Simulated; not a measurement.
# O8Lu6Bi2, a composed functional: a self-consistent calculation at fixed positions

Program: an electronic-structure code (development build), plane waves with its own PAW datasets. The cell is a known structure type with other elements put in, at an estimated volume. It was generated, and needn't be a real material.

## Input

Lengths are in Å, energies in eV and positions fractional. Keys for the starting density, mixing and convergence are left out.

```yaml
crystal:
  lattice:
    - [5.881185, 0.0, 0.0]
    - [-1.602572, 5.792425, 0.0]
    - [-0.785801, -1.687199, 6.718374]
  atoms:
    - { symbol: O, position: [0.0162, 0.1015, 0.2333] }
    - { symbol: O, position: [0.9838, 0.8985, 0.7667] }
    - { symbol: Lu, position: [0.1629, 0.768, 0.1675] }
    - { symbol: Lu, position: [0.8371, 0.232, 0.8325] }
    - { symbol: O, position: [0.1826, 0.5563, 0.4253] }
    - { symbol: O, position: [0.8174, 0.4437, 0.5747] }
    - { symbol: O, position: [0.7628, 0.4766, 0.147] }
    - { symbol: O, position: [0.2372, 0.5234, 0.853] }
    - { symbol: Bi, position: [0.83999, 0.29928, 0.31531] }
    - { symbol: Bi, position: [0.16001, 0.70072, 0.68469] }
    - { symbol: Lu, position: [0.3489, 0.2271, 0.5393] }
    - { symbol: Lu, position: [0.6511, 0.7729, 0.4607] }
    - { symbol: O, position: [0.5508, 0.0606, 0.2698] }
    - { symbol: O, position: [0.4492, 0.9394, 0.7302] }
    - { symbol: Lu, position: [0.3304, 0.226, 0.0241] }
    - { symbol: Lu, position: [0.6696, 0.774, 0.9759] }
kpoints:
  mp_grid: { grid: [3, 3, 3], shift: [0.0, 0.0, 0.5] }
magnetization:
  spin_polarized: false
scf:
  occupations: { method: fermi_dirac }
  lower_state_search: "off"
hamiltonian:
  pseudopotentials: { kind: paw }
  xc:
    exchange: { pbe: { weight: 1.0, kappa: 0.885, mu: 0.1251 } }
    correlation: { pbe: { weight: 1.0, beta: 0.0686 } }
basis:
  ecutwfc: 420
```

## Result

- Free energy: -116521.1852 eV per cell, -7282.5741 eV per atom (its zero depends on the PAW datasets)
- Energy extrapolated to zero smearing: -116521.0154 eV per cell
- Valence electrons: 228
- k-points at the start of the run: 14
- Spin: not polarised

Electrons near each atom are the smooth valence density's integral over a sphere (radii in Å: O 0.95, Lu 1.40, Bi 1.40). The spheres may overlap, only waves up to 11 Å⁻¹ are summed, and the values aren't ionic charges.

| Atom | Electrons |
|---|---|
| O 1 | 5.80 |
| O 2 | 5.80 |
| Lu 3 | 23.07 |
| Lu 4 | 23.07 |
| O 5 | 5.84 |
| O 6 | 5.84 |
| O 7 | 5.79 |
| O 8 | 5.79 |
| Bi 9 | 14.58 |
| Bi 10 | 14.58 |
| Lu 11 | 22.89 |
| Lu 12 | 22.89 |
| O 13 | 5.79 |
| O 14 | 5.79 |
| Lu 15 | 22.96 |
| Lu 16 | 22.96 |

Long-wave Fourier components of the smooth valence density, as its integral over the cell times exp(-iG·r), in electrons:

| h k l | d, Å | Re | Im |
|---|---|---|---|
| 0 0 1 | 6.718 | 9.77 | 0.00 |
| 0 1 0 | 5.618 | 8.30 | 0.00 |
| 1 0 0 | 5.579 | -5.16 | 0.00 |
| 0 1 -1 | 4.943 | -3.15 | 0.00 |
| 1 -1 0 | 4.723 | -2.48 | 0.00 |
| 1 0 -1 | 4.722 | 13.5 | 0.00 |
| 1 -1 1 | 3.968 | -10.6 | 0.00 |
| 1 0 1 | 3.962 | 2.89 | 0.00 |
| 0 1 1 | 3.871 | 18.0 | 0.00 |
| 1 -1 -1 | 3.768 | 15.5 | 0.00 |
| 1 1 -1 | 3.479 | 17.1 | 0.00 |
| 1 1 0 | 3.475 | -22.4 | 0.00 |
| 0 0 2 | 3.359 | 21.3 | 0.00 |
| 0 1 -2 | 3.253 | -17.8 | 0.00 |

This state isn't known to be the ground state.
